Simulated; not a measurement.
# F6Ti2, PBE: a self-consistent calculation at fixed positions

Program: an electronic-structure code (development build), plane waves with its own PAW datasets. The cell is disordered. It was generated, and needn't be a real material.

## Input

Lengths are in Å, energies in eV and positions fractional. Keys for the starting density, mixing and convergence are left out.

```yaml
crystal:
  lattice:
    - [5.172191, 0.100403, 0.067879]
    - [-0.451027, 4.049944, 0.36416]
    - [0.410518, 0.107447, 6.03522]
  atoms:
    - { symbol: F, position: [0.861521, 0.372661, 0.718506] }
    - { symbol: F, position: [0.467834, 0.467694, 0.811628] }
    - { symbol: F, position: [0.571834, 0.131951, 0.630051] }
    - { symbol: F, position: [0.44592, 0.89275, 0.91342] }
    - { symbol: F, position: [0.112707, 0.042208, 0.991248] }
    - { symbol: F, position: [0.810097, 0.803684, 0.890166] }
    - { symbol: Ti, position: [0.68429, 0.276042, 0.188123] }
    - { symbol: Ti, position: [0.120529, 0.913604, 0.502554] }
kpoints:
  mp_grid: { grid: [4, 5, 3], shift: [0.0, 0.0, 0.0] }
magnetization:
  spin_polarized: false
scf:
  occupations: { method: fermi_dirac }
  lower_state_search: "off"
hamiltonian:
  pseudopotentials: { kind: paw }
  xc: pbe
basis:
  ecutwfc: 420
```

## Result

- Free energy: -9832.8535 eV per cell, -1229.1067 eV per atom (its zero depends on the PAW datasets)
- Energy extrapolated to zero smearing: -9832.6187 eV per cell
- Valence electrons: 66
- k-points at the start of the run: 31
- Spin: not polarised

Electrons near each atom are the smooth valence density's integral over a sphere (radii in Å: F 0.96, Ti 1.40). The spheres may overlap, only waves up to 11 Å⁻¹ are summed, and the values aren't ionic charges.

| Atom | Electrons |
|---|---|
| F 1 | 6.56 |
| F 2 | 6.51 |
| F 3 | 6.53 |
| F 4 | 6.49 |
| F 5 | 6.50 |
| F 6 | 6.53 |
| Ti 7 | 10.10 |
| Ti 8 | 10.09 |

Long-wave Fourier components of the smooth valence density, as the integral over the cell of the density times exp(-iG·r), in electrons:

| h k l | d, Å | Re | Im |
|---|---|---|---|
| 0 0 1 | 5.995 | 7.84 | 16.3 |
| 1 0 0 | 5.131 | -3.55 | 8.28 |
| 1 0 1 | 4.086 | -5.67 | 0.56 |
| 0 1 0 | 4.051 | 12.5 | -6.30 |
| 1 0 -1 | 3.734 | -4.51 | 7.54 |
| 0 1 1 | 3.537 | -4.80 | 0.66 |
| 1 -1 0 | 3.344 | -4.17 | -14.8 |
| 0 1 -1 | 3.202 | 3.72 | 3.63 |
| 1 1 0 | 3.037 | 14.0 | -3.37 |
| 0 0 2 | 2.998 | 1.86 | 1.67 |
| 1 -1 -1 | 2.957 | 9.39 | 3.15 |
| 1 -1 1 | 2.885 | 4.70 | 8.38 |
| 1 1 1 | 2.869 | -2.40 | -11.0 |
| 1 0 2 | 2.697 | 15.1 | -15.4 |

This state isn't known to be the ground state.
